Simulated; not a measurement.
# Na2N8Pt6, PBE: a self-consistent calculation at fixed positions

Program: an electronic-structure code (development build), plane waves with its own PAW datasets. The cell is a known structure type with other elements put in, then strained and with its atoms displaced. It was generated, and needn't be a real material.

## Input

Lengths are in Å, energies in eV and positions fractional. Keys for the starting density, mixing and convergence are left out.

```yaml
crystal:
  lattice:
    - [5.725069, 0.00109, 0.031081]
    - [0.00109, 5.711539, -0.040706]
    - [0.031081, -0.040706, 5.715458]
  atoms:
    - { symbol: Na, position: [0.003205, 0.006358, 0.001256] }
    - { symbol: Na, position: [0.515269, 0.515576, 0.508733] }
    - { symbol: "N", position: [0.255452, 0.223856, 0.243285] }
    - { symbol: "N", position: [0.253957, 0.75119, 0.747018] }
    - { symbol: "N", position: [0.757062, 0.759631, 0.248478] }
    - { symbol: "N", position: [0.74885, 0.237303, 0.73614] }
    - { symbol: "N", position: [0.75099, 0.740332, 0.749675] }
    - { symbol: "N", position: [0.74947, 0.251704, 0.255414] }
    - { symbol: "N", position: [0.236731, 0.257602, 0.748167] }
    - { symbol: "N", position: [0.243528, 0.74739, 0.249239] }
    - { symbol: Pt, position: [0.248529, 0.994401, 0.493141] }
    - { symbol: Pt, position: [0.499544, 0.752789, 0.995226] }
    - { symbol: Pt, position: [0.771316, 0.999723, 0.507557] }
    - { symbol: Pt, position: [0.489422, 0.244428, 0.997582] }
    - { symbol: Pt, position: [0.007741, 0.507265, 0.737384] }
    - { symbol: Pt, position: [0.993598, 0.499408, 0.252316] }
kpoints:
  mp_grid: { grid: [3, 3, 3], shift: [0.0, 0.5, 0.5] }
magnetization:
  spin_polarized: false
scf:
  occupations: { method: fermi_dirac }
  lower_state_search: "off"
hamiltonian:
  pseudopotentials: { kind: paw }
  xc: pbe
basis:
  ecutwfc: 420
```

## Result

- Free energy: -81172.5939 eV per cell, -5073.2871 eV per atom (its zero depends on the PAW datasets)
- Energy extrapolated to zero smearing: -81172.2989 eV per cell
- Valence electrons: 166
- k-points at the start of the run: 14
- Spin: not polarised

Electrons near each atom are the smooth valence density's integral over a sphere (radii in Å: Na 1.40, N 1.02, Pt 1.40). The spheres may overlap, only waves up to 11 Å⁻¹ are summed, and the values aren't ionic charges.

| Atom | Electrons |
|---|---|
| Na 1 | 8.59 |
| Na 2 | 8.57 |
| N 3 | 4.93 |
| N 4 | 4.94 |
| N 5 | 4.89 |
| N 6 | 4.92 |
| N 7 | 4.94 |
| N 8 | 4.85 |
| N 9 | 4.91 |
| N 10 | 4.92 |
| Pt 11 | 17.45 |
| Pt 12 | 17.32 |
| Pt 13 | 17.52 |
| Pt 14 | 17.30 |
| Pt 15 | 17.45 |
| Pt 16 | 17.31 |

Long-wave Fourier components of the smooth valence density, as its integral over the cell times exp(-iG·r), in electrons:

| h k l | d, Å | Re | Im |
|---|---|---|---|
| 1 0 0 | 5.725 | 2.69 | -0.69 |
| 0 0 1 | 5.715 | -1.81 | 1.07 |
| 0 1 0 | 5.711 | 1.62 | 1.75 |
| 0 1 -1 | 4.069 | -9.02 | -0.02 |
| 1 0 1 | 4.067 | -15.0 | -3.15 |
| 1 1 0 | 4.044 | -11.0 | -1.44 |
| 1 -1 0 | 4.042 | -10.3 | -0.66 |
| 1 0 -1 | 4.023 | -14.9 | -1.12 |
| 0 1 1 | 4.011 | -10.6 | -2.42 |
| 1 -1 1 | 3.328 | -2.45 | 0.71 |
| 1 1 -1 | 3.305 | -0.62 | 0.50 |
| 1 1 1 | 3.297 | -4.97 | 1.21 |
| 1 -1 -1 | 3.273 | 3.56 | -0.32 |
| 2 0 0 | 2.862 | 8.34 | 2.07 |

This state isn't known to be the ground state.
